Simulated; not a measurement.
# Sb2K6, PBE: a self-consistent calculation at fixed positions

Program: an electronic-structure code (development build), plane waves with its own PAW datasets. The cell matches entry 1010296 of the Crystallography Open Database, at 1.030 times its volume per atom.

## Input

Lengths are in Å, energies in eV and positions fractional. Keys for the starting density, mixing and convergence are left out.

```yaml
crystal:
  lattice:
    - [3.041898, 5.26872, 0.0]
    - [-3.041898, 5.26872, 0.0]
    - [0.0, 0.0, 10.797351]
  atoms:
    - { symbol: Sb, position: [0.3333, 0.3334, 0.25] }
    - { symbol: Sb, position: [0.6666, 0.6667, 0.75] }
    - { symbol: K, position: [0.0, 0.0, 0.25] }
    - { symbol: K, position: [0.0, 0.0, 0.75] }
    - { symbol: K, position: [0.3333, 0.3334, 0.583] }
    - { symbol: K, position: [0.6666, 0.6667, 0.083] }
    - { symbol: K, position: [0.3333, 0.3334, 0.917] }
    - { symbol: K, position: [0.6667, 0.6667, 0.417] }
kpoints:
  mp_grid: { grid: [4, 4, 2], shift: [0.0, 0.0, 0.0] }
magnetization:
  spin_polarized: false
scf:
  occupations: { method: fermi_dirac }
  lower_state_search: "off"
hamiltonian:
  pseudopotentials: { kind: paw }
  xc: pbe
basis:
  ecutwfc: 420
```

## Result

- Free energy: -22199.0287 eV per cell, -2774.8786 eV per atom (its zero depends on the PAW datasets)
- Energy extrapolated to zero smearing: -22199.0160 eV per cell
- Valence electrons: 84
- k-points at the start of the run: 20
- Spin: not polarised

Electrons near each atom are the smooth valence density's integral over a sphere (radii in Å: Sb 1.40, K 1.40). The spheres may overlap, only waves up to 11 Å⁻¹ are summed, and the values aren't ionic charges.

| Atom | Electrons |
|---|---|
| Sb 1 | 13.07 |
| Sb 2 | 13.07 |
| K 3 | 7.84 |
| K 4 | 7.84 |
| K 5 | 7.82 |
| K 6 | 7.82 |
| K 7 | 7.82 |
| K 8 | 7.82 |

Long-wave Fourier components of the smooth valence density, as its integral over the cell times exp(-iG·r), in electrons:

| h k l | d, Å | Re | Im |
|---|---|---|---|
| 0 0 2 | 5.399 | -25.6 | 0.00 |
| 0 1 0 | 5.269 | -12.8 | 0.01 |
| 1 0 0 | 5.269 | -12.7 | -0.01 |
| 1 1 0 | 5.269 | -12.7 | 0.00 |
| 0 1 1 | 4.735 | -9.25 | 0.00 |
| 0 1 -1 | 4.735 | 9.25 | 0.00 |
| 1 0 1 | 4.735 | -9.25 | -0.01 |
| 1 0 -1 | 4.735 | 9.24 | 0.00 |
| 1 1 1 | 4.735 | 9.25 | 0.00 |
| 1 1 -1 | 4.735 | -9.25 | 0.00 |
| 0 1 2 | 3.771 | -7.56 | 0.00 |
| 0 1 -2 | 3.771 | -7.56 | 0.00 |
| 1 0 2 | 3.771 | -7.56 | 0.01 |
| 1 0 -2 | 3.771 | -7.55 | 0.00 |

This state isn't known to be the ground state.
